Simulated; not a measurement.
# La2O2Hg, LDA with spin-orbit coupling: a self-consistent calculation at fixed positions

Program: an electronic-structure code (development build), plane waves with its own PAW datasets. The cell is a known structure type with other elements put in, at an estimated volume. It was generated, and needn't be a real material.

## Input

Lengths are in Å, energies in eV and positions fractional. Keys for the starting density, mixing and convergence are left out.

```yaml
crystal:
  lattice:
    - [0.0, 3.740797, 0.0]
    - [3.740797, 0.0, 0.0]
    - [1.870398, 1.870398, -7.288689]
  atoms:
    - { symbol: La, position: [0.325, 0.325, 0.35] }
    - { symbol: La, position: [0.675, 0.675, 0.65] }
    - { symbol: O, position: [0.148, 0.148, 0.704] }
    - { symbol: O, position: [0.852, 0.852, 0.296] }
    - { symbol: Hg, position: [0.0, 0.0, 0.0] }
kpoints:
  mp_grid: { grid: [5, 5, 3], shift: [0.0, 0.0, 0.5] }
magnetization:
  noncollinear: true
  spin_orbit: true
scf:
  occupations: { method: fermi_dirac }
hamiltonian:
  pseudopotentials: { kind: paw_fr }
  xc: lda
basis:
  ecutwfc: 420
```

## Result

- Free energy: -26838.0075 eV per cell, -5367.6015 eV per atom (its zero depends on the PAW datasets)
- Energy extrapolated to zero smearing: -26837.9721 eV per cell
- Valence electrons: 54
- k-points at the start of the run: 24
- Spin: spinor wavefunctions, with every site's spin moment under 0.01 μB

Electrons near each atom are the smooth valence density's integral over a sphere (radii in Å: La 1.40, O 0.95, Hg 1.40). The spheres may overlap, only waves up to 11 Å⁻¹ are summed, and the values aren't ionic charges.

| Atom | Electrons |
|---|---|
| La 1 | 8.28 |
| La 2 | 8.28 |
| O 3 | 5.58 |
| O 4 | 5.58 |
| Hg 5 | 18.64 |

Long-wave Fourier components of the smooth valence density, as its integral over the cell times exp(-iG·r), in electrons:

| h k l | d, Å | Re | Im |
|---|---|---|---|
| 0 0 1 | 7.289 | 4.45 | 0.00 |
| 0 0 2 | 3.644 | 3.05 | 0.00 |
| 0 1 0 | 3.623 | 15.4 | 0.00 |
| 1 0 0 | 3.623 | 15.4 | 0.00 |
| 0 1 1 | 3.623 | 15.4 | 0.00 |
| 1 0 1 | 3.623 | 15.4 | 0.00 |
| 0 1 2 | 2.964 | 11.8 | 0.00 |
| 0 1 -1 | 2.964 | 11.8 | 0.00 |
| 1 0 2 | 2.964 | 11.8 | 0.00 |
| 1 0 -1 | 2.964 | 11.8 | 0.00 |
| 1 -1 0 | 2.645 | 25.5 | 0.00 |
| 1 1 1 | 2.645 | 25.5 | 0.00 |
| 1 -1 1 | 2.486 | 4.94 | 0.00 |
| 1 -1 -1 | 2.486 | 4.94 | 0.00 |

This state isn't known to be the ground state.
